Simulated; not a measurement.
# Ir6C2, a composed functional: a self-consistent calculation at fixed positions

Program: an electronic-structure code (development build), plane waves with its own PAW datasets. The cell is a known structure type with other elements put in, then strained and with its atoms displaced. It was generated, and needn't be a real material.

## Input

Lengths are in Å, energies in eV and positions fractional. Keys for the starting density, mixing and convergence are left out.

```yaml
crystal:
  lattice:
    - [5.277879, 0.122403, 0.003361]
    - [-2.532935, 4.288733, -0.065936]
    - [-2.600425, 1.318595, 4.6384]
  atoms:
    - { symbol: Ir, position: [0.574068, 0.743451, 0.754703] }
    - { symbol: Ir, position: [0.237562, 0.073132, 0.735443] }
    - { symbol: Ir, position: [0.921528, 0.413166, 0.753657] }
    - { symbol: Ir, position: [0.42639, 0.272407, 0.251989] }
    - { symbol: Ir, position: [0.740211, 0.911935, 0.238418] }
    - { symbol: Ir, position: [0.08302, 0.587, 0.256099] }
    - { symbol: C, position: [0.00324, 0.002685, 0.997588] }
    - { symbol: C, position: [0.492178, 0.497996, 0.495992] }
kpoints:
  mp_grid: { grid: [4, 4, 4], shift: [0.0, 0.0, 0.0] }
magnetization:
  spin_polarized: false
scf:
  occupations: { method: tetrahedron }
  lower_state_search: "off"
hamiltonian:
  pseudopotentials: { kind: paw }
  xc: { exchange: { pbe: 0.29, rpbe: 0.71 }, correlation: pbe }
basis:
  ecutwfc: 420
```

## Result

- Free energy: -72167.8873 eV per cell, -9020.9859 eV per atom (its zero depends on the PAW datasets)
- Valence electrons: 110
- k-points at the start of the run: 36
- Spin: not polarised

Electrons near each atom are the smooth valence density's integral over a sphere (radii in Å: Ir 1.40, C 1.06). The spheres may overlap, only waves up to 11 Å⁻¹ are summed, and the values aren't ionic charges.

| Atom | Electrons |
|---|---|
| Ir 1 | 16.12 |
| Ir 2 | 16.03 |
| Ir 3 | 16.08 |
| Ir 4 | 16.22 |
| Ir 5 | 16.05 |
| Ir 6 | 16.09 |
| C 7 | 4.20 |
| C 8 | 4.31 |

Long-wave Fourier components of the smooth valence density, as its integral over the cell times exp(-iG·r), in electrons:

| h k l | d, Å | Re | Im |
|---|---|---|---|
| 0 0 1 | 4.660 | -0.23 | -0.04 |
| 1 0 0 | 4.357 | -0.31 | -0.49 |
| 1 -1 -1 | 4.190 | 0.63 | 2.77 |
| 0 1 0 | 4.185 | -1.82 | 1.08 |
| 1 0 -1 | 3.871 | 3.59 | 0.67 |
| 1 -1 0 | 3.763 | 5.93 | 1.30 |
| 0 1 1 | 3.642 | 5.43 | 2.81 |
| 1 0 1 | 2.766 | 4.83 | 3.49 |
| 0 1 -1 | 2.764 | 3.81 | -0.58 |
| 1 -1 -2 | 2.718 | 4.19 | 1.12 |
| 2 -1 -1 | 2.637 | -21.2 | -0.69 |
| 1 1 0 | 2.591 | -18.5 | -0.45 |
| 1 -2 -1 | 2.489 | -23.3 | -0.41 |
| 1 0 -2 | 2.405 | 0.46 | -0.16 |

This state isn't known to be the ground state.
